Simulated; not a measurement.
# RhLa2In8Y3Bi, a composed functional: a self-consistent calculation at fixed positions

Program: an electronic-structure code (development build), plane waves with its own PAW datasets. The cell is a stack of two films. It was generated, and needn't be a real material.

## Input

Lengths are in Å, energies in eV and positions fractional. Keys for the starting density, mixing and convergence are left out.

```yaml
crystal:
  lattice:
    - [4.755197, -0.00231, -0.019322]
    - [-0.00231, 4.810156, 0.020868]
    - [-0.072741, 0.078563, 17.843671]
  atoms:
    - { symbol: Rh, position: [0.032904, 0.22076, 0.634517] }
    - { symbol: La, position: [0.098559, 0.191108, 0.164784] }
    - { symbol: La, position: [0.02683, 0.200964, 0.41197] }
    - { symbol: In, position: [0.447038, 0.211625, 0.294984] }
    - { symbol: In, position: [0.912905, 0.7732, 0.304468] }
    - { symbol: In, position: [0.45126, 0.205912, 0.035204] }
    - { symbol: In, position: [0.001426, 0.715961, 0.039528] }
    - { symbol: In, position: [0.530366, 0.209984, 0.563109] }
    - { symbol: In, position: [0.965448, 0.641886, 0.551964] }
    - { symbol: In, position: [0.487736, 0.673191, 0.172779] }
    - { symbol: In, position: [0.483109, 0.712196, 0.442207] }
    - { symbol: "Y", position: [0.792658, 0.412288, 0.925633] }
    - { symbol: "Y", position: [0.818371, 0.870018, 0.761523] }
    - { symbol: "Y", position: [0.240415, 0.913078, 0.898203] }
    - { symbol: Bi, position: [0.366622, 0.427753, 0.773242] }
kpoints:
  mp_grid: { grid: [4, 4, 1], shift: [0.5, 0.5, 0.0] }
magnetization:
  spin_polarized: false
scf:
  occupations: { method: gaussian, width: 0.1001 }
  lower_state_search: "off"
hamiltonian:
  pseudopotentials: { kind: paw }
  xc:
    exchange: { pbe: { weight: 1.0, kappa: 0.909, mu: 0.1851 } }
    correlation: pbe
basis:
  ecutwfc: 420
```

## Result

- Free energy: -87203.0529 eV per cell, -5813.5369 eV per atom (its zero depends on the PAW datasets)
- Energy extrapolated to zero smearing: -87203.0253 eV per cell
- Valence electrons: 191
- k-points at the start of the run: 8
- Spin: not polarised

Electrons near each atom are the smooth valence density's integral over a sphere (radii in Å: Rh 1.40, La 1.40, In 1.40, Y 1.40, Bi 1.40). The spheres may overlap, only waves up to 11 Å⁻¹ are summed, and the values aren't ionic charges.

| Atom | Electrons |
|---|---|
| Rh 1 | 16.17 |
| La 2 | 8.39 |
| La 3 | 8.33 |
| In 4 | 11.59 |
| In 5 | 11.51 |
| In 6 | 11.63 |
| In 7 | 11.61 |
| In 8 | 11.47 |
| In 9 | 11.51 |
| In 10 | 11.50 |
| In 11 | 11.47 |
| Y 12 | 9.04 |
| Y 13 | 8.81 |
| Y 14 | 8.98 |
| Bi 15 | 12.92 |

Long-wave Fourier components of the smooth valence density, as its integral over the cell times exp(-iG·r), in electrons:

| h k l | d, Å | Re | Im |
|---|---|---|---|
| 0 0 1 | 17.843 | -6.52 | -2.78 |
| 0 0 2 | 8.921 | 5.80 | -7.68 |
| 0 0 3 | 5.948 | 4.48 | 6.88 |
| 0 1 0 | 4.810 | -4.01 | -9.30 |
| 1 0 0 | 4.755 | 3.87 | -8.79 |
| 0 1 1 | 4.654 | 12.2 | 1.78 |
| 0 1 -1 | 4.634 | -13.5 | 11.8 |
| 1 0 -1 | 4.604 | -5.12 | -17.6 |
| 1 0 1 | 4.585 | -6.84 | 4.85 |
| 0 0 4 | 4.461 | 4.62 | -17.5 |
| 0 1 2 | 4.249 | -17.5 | 4.22 |
| 0 1 -2 | 4.218 | 11.8 | -0.47 |
| 1 0 -2 | 4.210 | 7.04 | 12.8 |
| 1 0 2 | 4.182 | 1.79 | -5.82 |

This state isn't known to be the ground state.
